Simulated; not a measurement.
# LaFeSi3, a composed functional: a self-consistent calculation at fixed positions

Program: an electronic-structure code (development build), plane waves with its own PAW datasets. The cell is a known structure type with other elements put in, then strained and with its atoms displaced. It was generated, and needn't be a real material.

## Input

Lengths are in Å, energies in eV and positions fractional. Keys for the starting density, mixing and convergence are left out.

```yaml
crystal:
  lattice:
    - [-0.050156, 4.114386, 0.028193]
    - [4.053298, -0.050156, -5.9e-05]
    - [2.001638, 1.999917, -4.787314]
  atoms:
    - { symbol: La, position: [0.009085, 0.995479, 0.998257] }
    - { symbol: Fe, position: [0.670003, 0.651528, 0.66377] }
    - { symbol: Si, position: [0.43595, 0.417358, 0.12412] }
    - { symbol: Si, position: [0.762944, 0.255287, 0.487668] }
    - { symbol: Si, position: [0.266662, 0.754619, 0.495294] }
kpoints:
  mp_grid: { grid: [5, 5, 4], shift: [0.5, 0.0, 0.0] }
magnetization:
  spin_polarized: false
scf:
  occupations: { method: methfessel_paxton, width: 0.0231 }
  lower_state_search: "off"
hamiltonian:
  pseudopotentials: { kind: paw }
  xc: { exchange: r2scan, correlation: pbe }
basis:
  ecutwfc: 500
```

## Result

- Free energy: -12668.4961 eV per cell, -2533.6992 eV per atom (its zero depends on the PAW datasets)
- Energy extrapolated to zero smearing: -12668.4961 eV per cell
- Valence electrons: 39
- k-points at the start of the run: 51
- Spin: not polarised

Electrons near each atom are the smooth valence density's integral over a sphere (radii in Å: La 1.40, Fe 1.40, Si 1.40). The spheres may overlap, only waves up to 11 Å⁻¹ are summed, and the values aren't ionic charges.

| Atom | Electrons |
|---|---|
| La 1 | 8.38 |
| Fe 2 | 16.73 |
| Si 3 | 3.65 |
| Si 4 | 3.74 |
| Si 5 | 3.71 |

Long-wave Fourier components of the smooth valence density, as its integral over the cell times exp(-iG·r), in electrons:

| h k l | d, Å | Re | Im |
|---|---|---|---|
| 0 0 1 | 4.801 | -3.15 | 10.1 |
| 1 0 0 | 3.800 | -2.35 | 10.4 |
| 1 0 1 | 3.763 | -2.47 | -10.9 |
| 0 1 0 | 3.734 | -3.52 | 9.84 |
| 0 1 1 | 3.733 | -1.40 | -11.2 |
| 1 -1 0 | 2.923 | 14.1 | -1.64 |
| 1 1 1 | 2.852 | 13.8 | 1.28 |
| 1 0 -1 | 2.543 | 12.9 | -1.17 |
| 0 1 -1 | 2.512 | 12.8 | 0.26 |
| 0 1 2 | 2.511 | 12.6 | 2.02 |
| 1 0 2 | 2.510 | 12.7 | 0.63 |
| 1 -1 -1 | 2.507 | -2.02 | -8.12 |
| 1 -1 1 | 2.486 | -0.18 | 8.61 |
| 1 1 0 | 2.462 | -0.49 | -8.86 |

This state isn't known to be the ground state.
